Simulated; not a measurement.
# Re2Ge2Si2, r2SCAN with spin-orbit coupling: a self-consistent calculation at fixed positions

Program: an electronic-structure code (development build), plane waves with its own PAW datasets. The cell is a known structure type with other elements put in, at an estimated volume. It was generated, and needn't be a real material.

## Input

Lengths are in Å, energies in eV and positions fractional. Keys for the starting density, mixing and convergence are left out.

```yaml
crystal:
  lattice:
    - [3.195265, 0.0, 0.0]
    - [0.0, 3.195265, 0.0]
    - [0.0, 0.0, 8.056684]
  atoms:
    - { symbol: Re, position: [0.75, 0.75, 0.73063], spin: 2, spin_axis: [0.0, 0.0, 1.0] }
    - { symbol: Re, position: [0.25, 0.25, 0.26937], spin: 2, spin_axis: [0.0, 0.0, 1.0] }
    - { symbol: Ge, position: [0.25, 0.25, 0.9146] }
    - { symbol: Ge, position: [0.75, 0.75, 0.0854] }
    - { symbol: Si, position: [0.75, 0.75, 0.4152] }
    - { symbol: Si, position: [0.25, 0.25, 0.5848] }
kpoints:
  mp_grid: { grid: [6, 6, 3], shift: [0.5, 0.5, 0.5] }
magnetization:
  noncollinear: true
  spin_orbit: true
scf:
  occupations: { method: fermi_dirac, width: 0.0197 }
hamiltonian:
  pseudopotentials: { kind: paw_fr }
  xc: r2scan
basis:
  ecutwfc: 500
```

## Result

- Free energy: -31590.3835 eV per cell, -5265.0639 eV per atom (its zero depends on the PAW datasets)
- Energy extrapolated to zero smearing: -31590.3832 eV per cell
- Valence electrons: 66
- k-points at the start of the run: 12
- Spin: spinor wavefunctions, with every site's spin moment under 0.01 μB

Electrons near each atom are the smooth valence density's integral over a sphere (radii in Å: Re 1.40, Ge 1.40, Si 1.40). The spheres may overlap, only waves up to 11 Å⁻¹ are summed, and the values aren't ionic charges.

| Atom | Electrons |
|---|---|
| Re 1 | 13.95 |
| Re 2 | 13.95 |
| Ge 3 | 13.36 |
| Ge 4 | 13.36 |
| Si 5 | 3.97 |
| Si 6 | 3.97 |

Long-wave Fourier components of the smooth valence density, as its integral over the cell times exp(-iG·r), in electrons:

| h k l | d, Å | Re | Im |
|---|---|---|---|
| 0 0 1 | 8.057 | 13.4 | 0.00 |
| 0 0 2 | 4.028 | -8.01 | 0.00 |
| 0 1 1 | 2.970 | -5.37 | 0.00 |
| 0 1 -1 | 2.970 | 5.37 | 0.00 |
| 1 0 1 | 2.970 | -5.37 | 0.00 |
| 1 0 -1 | 2.970 | 5.37 | 0.00 |
| 0 0 3 | 2.686 | 4.68 | 0.00 |
| 0 1 2 | 2.503 | 17.5 | 0.00 |
| 0 1 -2 | 2.503 | -17.5 | 0.00 |
| 1 0 2 | 2.503 | 17.5 | 0.00 |
| 1 0 -2 | 2.503 | -17.5 | 0.00 |
| 1 1 0 | 2.259 | -27.9 | 0.00 |
| 1 -1 0 | 2.259 | 27.9 | 0.00 |
| 1 1 1 | 2.175 | -11.8 | 0.00 |

This state isn't known to be the ground state.
